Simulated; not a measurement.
# SeCa, PBE: a self-consistent calculation at fixed positions

Program: an electronic-structure code (development build), plane waves with its own PAW datasets. The cell is a known structure type with other elements put in, then strained and with its atoms displaced. It was generated, and needn't be a real material.

## Input

Lengths are in Å, energies in eV and positions fractional. Keys for the starting density, mixing and convergence are left out.

```yaml
crystal:
  lattice:
    - [-0.06517, 2.80071, 2.770182]
    - [2.725273, -0.055602, 2.760613]
    - [2.688132, 2.753999, -0.01846]
  atoms:
    - { symbol: Se, position: [0.484207, 0.476738, 0.504564] }
    - { symbol: Ca, position: [0.037581, 0.952612, 0.967344] }
kpoints:
  mp_grid: { grid: [6, 6, 6], shift: [0.0, 0.5, 0.5] }
magnetization:
  spin_polarized: false
scf:
  occupations: { method: fermi_dirac }
  lower_state_search: "off"
hamiltonian:
  pseudopotentials: { kind: paw }
  xc: pbe
basis:
  ecutwfc: 420
```

## Result

- Free energy: -7289.4237 eV per cell, -3644.7118 eV per atom (its zero depends on the PAW datasets)
- Energy extrapolated to zero smearing: -7289.4237 eV per cell
- Valence electrons: 26
- k-points at the start of the run: 108
- Spin: not polarised

Electrons near each atom are the smooth valence density's integral over a sphere (radii in Å: Se 1.40, Ca 1.40). The spheres may overlap, only waves up to 11 Å⁻¹ are summed, and the values aren't ionic charges.

| Atom | Electrons |
|---|---|
| Se 1 | 15.29 |
| Ca 2 | 8.69 |

Long-wave Fourier components of the smooth valence density, as its integral over the cell times exp(-iG·r), in electrons:

| h k l | d, Å | Re | Im |
|---|---|---|---|
| 1 0 0 | 3.248 | -5.64 | -2.57 |
| 0 1 0 | 3.233 | -5.66 | 0.09 |
| 0 0 1 | 3.176 | -5.59 | 1.54 |
| 1 1 1 | 3.148 | -5.38 | -0.88 |
| 1 0 1 | 2.804 | 15.8 | 0.58 |
| 1 1 0 | 2.775 | 15.3 | 2.86 |
| 0 1 1 | 2.738 | 14.8 | 3.69 |
| 1 -1 0 | 1.996 | 10.8 | -2.17 |
| 0 1 -1 | 1.976 | 11.0 | 1.66 |
| 2 1 1 | 1.969 | 10.7 | 2.48 |
| 1 0 -1 | 1.959 | 10.7 | -0.50 |
| 1 2 1 | 1.939 | 9.89 | 4.48 |
| 1 1 2 | 1.924 | 10.3 | 2.92 |
| 2 0 1 | 1.703 | -3.77 | -1.82 |

This state isn't known to be the ground state.
